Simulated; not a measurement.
# BaO3Ti, a composed functional: a self-consistent calculation at fixed positions

Program: an electronic-structure code (development build), plane waves with its own PAW datasets. The cell matches entry 4124842 of the Crystallography Open Database, at 1.049 times its volume per atom.

## Input

Lengths are in Å, energies in eV and positions fractional. Keys for the starting density, mixing and convergence are left out.

```yaml
crystal:
  lattice:
    - [4.09836702, 0.0, 0.0]
    - [0.0, 4.09836702, 0.0]
    - [0.0, 0.0, 4.09836702]
  atoms:
    - { symbol: Ba, position: [0.0, 0.0, 0.0], spin: 0.0 }
    - { symbol: O, position: [0.5, 0.5, 0.0], spin: 0.0 }
    - { symbol: O, position: [0.0, 0.5, 0.5], spin: 0.0 }
    - { symbol: O, position: [0.5, 0.0, 0.5], spin: 0.0 }
    - { symbol: Ti, position: [0.5, 0.5, 0.5], spin: 1.0 }
kpoints:
  mp_grid: { grid: [3, 3, 3], shift: [0, 0, 0] }
magnetization:
  spin_polarized: true
scf:
  occupations: { method: methfessel_paxton, width: 0.0257 }
hamiltonian:
  pseudopotentials: { kind: paw }
  xc: { exchange: pbe, correlation: pbe, exx: { coeff: 0.294 } }
basis:
  ecutwfc: 420
```

## Result

The hybrid ran on the mesh above. Its free energy and density were then corrected to a 5×5×5 mesh, by adding the change that a PBE run showed between the two meshes.

- Free energy: -10163.2989 eV per cell, -2032.6598 eV per atom (its zero depends on the PAW datasets)
- Valence electrons: 40
- k-points at the start of the run: 4
- Spin: collinear, with every site's spin moment under 0.01 μB

Electrons near each atom are the smooth valence density's integral over a sphere (radii in Å: Ba 1.40, O 0.95, Ti 1.40). The spheres may overlap, only waves up to 11 Å⁻¹ are summed, and the values aren't ionic charges.

| Atom | Electrons |
|---|---|
| Ba 1 | 7.37 |
| O 2 | 5.71 |
| O 3 | 5.71 |
| O 4 | 5.71 |
| Ti 5 | 11.20 |

Long-wave Fourier components of the smooth valence density, as its integral over the cell times exp(-iG·r), in electrons:

| h k l | d, Å | Re | Im |
|---|---|---|---|
| 0 0 1 | 4.098 | -8.48 | 0.00 |
| 0 1 0 | 4.098 | -8.48 | 0.00 |
| 1 0 0 | 4.098 | -8.48 | 0.00 |
| 0 1 1 | 2.898 | 5.58 | 0.00 |
| 0 1 -1 | 2.898 | 5.58 | 0.00 |
| 1 0 1 | 2.898 | 5.58 | 0.00 |
| 1 0 -1 | 2.898 | 5.58 | 0.00 |
| 1 1 0 | 2.898 | 5.58 | 0.00 |
| 1 -1 0 | 2.898 | 5.58 | 0.00 |
| 1 1 1 | 2.366 | 7.45 | 0.00 |
| 1 1 -1 | 2.366 | 7.45 | 0.00 |
| 1 -1 1 | 2.366 | 7.45 | 0.00 |
| 1 -1 -1 | 2.366 | 7.45 | 0.00 |
| 0 0 2 | 2.049 | 15.3 | 0.00 |

This state isn't known to be the ground state.
